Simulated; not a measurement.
# BeAl11N12, LDA: a self-consistent calculation at fixed positions

Program: an electronic-structure code (development build), plane waves with its own PAW datasets. The cell is a crystal's, with a point defect. It was generated, and needn't be a real material.

## Input

Lengths are in Å, energies in eV and positions fractional. Keys for the starting density, mixing and convergence are left out.

```yaml
crystal:
  lattice:
    - [0.0, 4.40791872, 4.40791872]
    - [4.40791872, 0.0, 4.40791872]
    - [6.61187808, 6.61187808, 0.0]
  atoms:
    - { symbol: Be, position: [0.0, 0.0, 0.0] }
    - { symbol: Al, position: [0.0, 0.0, 0.333333333] }
    - { symbol: Al, position: [0.0, 0.0, 0.666666667] }
    - { symbol: Al, position: [0.0, 0.5, 0.0] }
    - { symbol: Al, position: [0.0, 0.5, 0.333333333] }
    - { symbol: Al, position: [0.0, 0.5, 0.666666667] }
    - { symbol: Al, position: [0.5, 0.0, 0.0] }
    - { symbol: Al, position: [0.5, 0.0, 0.333333333] }
    - { symbol: Al, position: [0.5, 0.0, 0.666666667] }
    - { symbol: Al, position: [0.5, 0.5, 0.0] }
    - { symbol: Al, position: [0.5, 0.5, 0.333333333] }
    - { symbol: Al, position: [0.5, 0.5, 0.666666667] }
    - { symbol: "N", position: [0.129184014, 0.129184014, 0.086122676], spin: 0.25 }
    - { symbol: "N", position: [0.125, 0.125, 0.416666667] }
    - { symbol: "N", position: [0.129184014, 0.129184014, 0.741631973], spin: 0.25 }
    - { symbol: "N", position: [0.129184014, 0.612447959, 0.086122676], spin: 0.25 }
    - { symbol: "N", position: [0.125, 0.625, 0.416666667] }
    - { symbol: "N", position: [0.125, 0.625, 0.75] }
    - { symbol: "N", position: [0.612447959, 0.129184014, 0.086122676], spin: 0.25 }
    - { symbol: "N", position: [0.625, 0.125, 0.416666667] }
    - { symbol: "N", position: [0.625, 0.125, 0.75] }
    - { symbol: "N", position: [0.625, 0.625, 0.083333333] }
    - { symbol: "N", position: [0.625, 0.625, 0.416666667] }
    - { symbol: "N", position: [0.625, 0.625, 0.75] }
kpoints:
  mp_grid: { grid: [4, 4, 3], shift: [0.5, 0.5, 0.5] }
magnetization:
  spin_polarized: true
scf:
  occupations: { method: gaussian, width: 0.0133 }
hamiltonian:
  pseudopotentials: { kind: paw }
  xc: lda
basis:
  ecutwfc: 420
```

## Result

- Free energy: -10248.8166 eV per cell, -427.0340 eV per atom (its zero depends on the PAW datasets)
- Energy extrapolated to zero smearing: -10248.8164 eV per cell
- Valence electrons: 95
- k-points at the start of the run: 16
- Spin: collinear, with every site's spin moment under 0.01 μB

Electrons near each atom are the smooth valence density's integral over a sphere (radii in Å: Be 1.31, Al 1.40, N 1.02). The spheres may overlap, only waves up to 11 Å⁻¹ are summed, and the values aren't ionic charges.

| Atom | Electrons |
|---|---|
| Be 1 | 2.05 |
| Al 2 | 3.36 |
| Al 3 | 3.37 |
| Al 4 | 3.39 |
| Al 5 | 3.36 |
| Al 6 | 3.36 |
| Al 7 | 3.39 |
| Al 8 | 3.36 |
| Al 9 | 3.36 |
| Al 10 | 3.38 |
| Al 11 | 3.33 |
| Al 12 | 3.33 |
| N 13 | 5.01 |
| N 14 | 5.10 |
| N 15 | 5.02 |
| N 16 | 5.01 |
| N 17 | 5.11 |
| N 18 | 5.11 |
| N 19 | 5.01 |
| N 20 | 5.11 |
| N 21 | 5.11 |
| N 22 | 5.10 |
| N 23 | 5.11 |
| N 24 | 5.11 |

Long-wave Fourier components of the smooth valence density, as its integral over the cell times exp(-iG·r), in electrons:

| h k l | d, Å | Re | Im |
|---|---|---|---|
| 0 0 1 | 7.635 | -1.06 | -0.21 |
| 1 1 1 | 5.399 | -1.00 | 0.33 |
| 1 0 1 | 5.090 | -1.14 | -0.08 |
| 1 0 0 | 5.090 | -0.90 | -0.53 |
| 0 1 0 | 5.090 | -0.90 | -0.53 |
| 0 1 1 | 5.090 | -1.14 | -0.08 |
| 1 1 2 | 4.408 | -0.79 | 0.48 |
| 1 1 0 | 4.408 | -1.22 | -0.02 |
| 0 0 2 | 3.817 | -0.57 | -0.62 |
| 1 0 -1 | 3.703 | -0.48 | -0.22 |
| 0 1 2 | 3.703 | -1.03 | -0.04 |
| 1 0 2 | 3.703 | -1.03 | -0.04 |
| 0 1 -1 | 3.703 | -0.48 | -0.22 |
| 1 1 -1 | 3.117 | -0.54 | 0.03 |

This state isn't known to be the ground state.
